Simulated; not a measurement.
# Cl2Ge4, a composed functional: a self-consistent calculation at fixed positions

Program: an electronic-structure code (development build), plane waves with its own PAW datasets. The cell is a known structure type with other elements put in, at an estimated volume. It was generated, and needn't be a real material.

## Input

Lengths are in Å, energies in eV and positions fractional. Keys for the starting density, mixing and convergence are left out.

```yaml
crystal:
  lattice:
    - [4.044031, 0.0, 0.0]
    - [2.022016, -7.951979, 0.0]
    - [0.0, 0.0, -3.905824]
  atoms:
    - { symbol: Cl, position: [0.10358, 0.79284, 0.75] }
    - { symbol: Cl, position: [0.89642, 0.20716, 0.25] }
    - { symbol: Ge, position: [0.7473, 0.5054, 0.75] }
    - { symbol: Ge, position: [0.2527, 0.4946, 0.25] }
    - { symbol: Ge, position: [0.44727, 0.10546, 0.75] }
    - { symbol: Ge, position: [0.55273, 0.89454, 0.25] }
kpoints:
  mp_grid: { grid: [5, 3, 5], shift: [0.0, 0.5, 0.0] }
magnetization:
  spin_polarized: false
scf:
  occupations: { method: fermi_dirac }
  lower_state_search: "off"
hamiltonian:
  pseudopotentials: { kind: paw }
  xc: { exchange: b88, correlation: vwn5 }
basis:
  ecutwfc: 420
```

## Result

- Free energy: -19565.9559 eV per cell, -3260.9927 eV per atom (its zero depends on the PAW datasets)
- Energy extrapolated to zero smearing: -19565.8806 eV per cell
- Valence electrons: 70
- k-points at the start of the run: 24
- Spin: not polarised

Electrons near each atom are the smooth valence density's integral over a sphere (radii in Å: Cl 1.28, Ge 1.40). The spheres may overlap, only waves up to 11 Å⁻¹ are summed, and the values aren't ionic charges.

| Atom | Electrons |
|---|---|
| Cl 1 | 6.23 |
| Cl 2 | 6.23 |
| Ge 3 | 12.59 |
| Ge 4 | 12.59 |
| Ge 5 | 12.72 |
| Ge 6 | 12.72 |

Long-wave Fourier components of the smooth valence density, as its integral over the cell times exp(-iG·r), in electrons:

| h k l | d, Å | Re | Im |
|---|---|---|---|
| 0 1 0 | 7.952 | -2.17 | 0.00 |
| 0 2 0 | 3.976 | 19.3 | 0.00 |
| 1 0 0 | 3.919 | -13.8 | 0.00 |
| 1 1 0 | 3.919 | -13.8 | 0.00 |
| 0 1 1 | 3.506 | 3.91 | 0.00 |
| 0 1 -1 | 3.506 | -3.91 | 0.00 |
| 1 2 0 | 3.215 | -12.8 | 0.00 |
| 1 -1 0 | 3.215 | -12.8 | 0.00 |
| 0 2 1 | 2.786 | 15.7 | 0.00 |
| 0 2 -1 | 2.786 | -15.7 | 0.00 |
| 1 0 1 | 2.767 | -8.38 | 0.00 |
| 1 0 -1 | 2.767 | 8.38 | 0.00 |
| 1 1 1 | 2.767 | 8.38 | 0.00 |
| 1 1 -1 | 2.767 | -8.38 | 0.00 |

This state isn't known to be the ground state.
